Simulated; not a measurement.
# GeI2, r2SCAN: a self-consistent calculation at fixed positions

Program: an electronic-structure code (development build), plane waves with its own PAW datasets. The cell matches entry 9009105 of the Crystallography Open Database, at 1.023 times its volume per atom.

## Input

Lengths are in Å, energies in eV and positions fractional. Keys for the starting density, mixing and convergence are left out.

```yaml
crystal:
  lattice:
    - [2.080473, 3.603481, 0.0]
    - [-2.080473, 3.603481, 0.0]
    - [0.0, 0.0, 6.840879]
  atoms:
    - { symbol: Ge, position: [0.0, 0.0, 0.0] }
    - { symbol: I, position: [0.33333, 0.33334, 0.25] }
    - { symbol: I, position: [0.66667, 0.66666, 0.75] }
kpoints:
  mp_grid: { grid: [5, 5, 3], shift: [0.0, 0.0, 0.0] }
magnetization:
  spin_polarized: false
scf:
  occupations: { method: fermi_dirac, width: 0.0235 }
  lower_state_search: "off"
hamiltonian:
  pseudopotentials: { kind: paw }
  xc: r2scan
basis:
  ecutwfc: 500
```

## Result

- Free energy: -19359.8163 eV per cell, -6453.2721 eV per atom (its zero depends on the PAW datasets)
- Energy extrapolated to zero smearing: -19359.8163 eV per cell
- Valence electrons: 48
- k-points at the start of the run: 12
- Spin: not polarised

Electrons near each atom are the smooth valence density's integral over a sphere (radii in Å: Ge 1.40, I 1.40). The spheres may overlap, only waves up to 11 Å⁻¹ are summed, and the values aren't ionic charges.

| Atom | Electrons |
|---|---|
| Ge 1 | 12.52 |
| I 2 | 15.08 |
| I 3 | 15.08 |

Long-wave Fourier components of the smooth valence density, as its integral over the cell times exp(-iG·r), in electrons:

| h k l | d, Å | Re | Im |
|---|---|---|---|
| 0 0 1 | 6.841 | 12.7 | 0.00 |
| 0 1 0 | 3.603 | -1.14 | 0.00 |
| 1 0 0 | 3.603 | -1.14 | 0.00 |
| 1 1 0 | 3.603 | -1.14 | 0.00 |
| 0 0 2 | 3.420 | -12.2 | 0.00 |
| 1 1 1 | 3.188 | 28.3 | 0.00 |
| 1 1 -1 | 3.188 | -8.53 | 0.00 |
| 0 1 1 | 3.188 | -8.53 | 0.00 |
| 0 1 -1 | 3.188 | 28.3 | 0.00 |
| 1 0 1 | 3.188 | -8.53 | 0.00 |
| 1 0 -1 | 3.188 | 28.3 | 0.00 |
| 0 1 2 | 2.481 | 16.9 | 0.00 |
| 0 1 -2 | 2.481 | 17.0 | 0.00 |
| 1 0 2 | 2.481 | 16.9 | 0.00 |

This state isn't known to be the ground state.
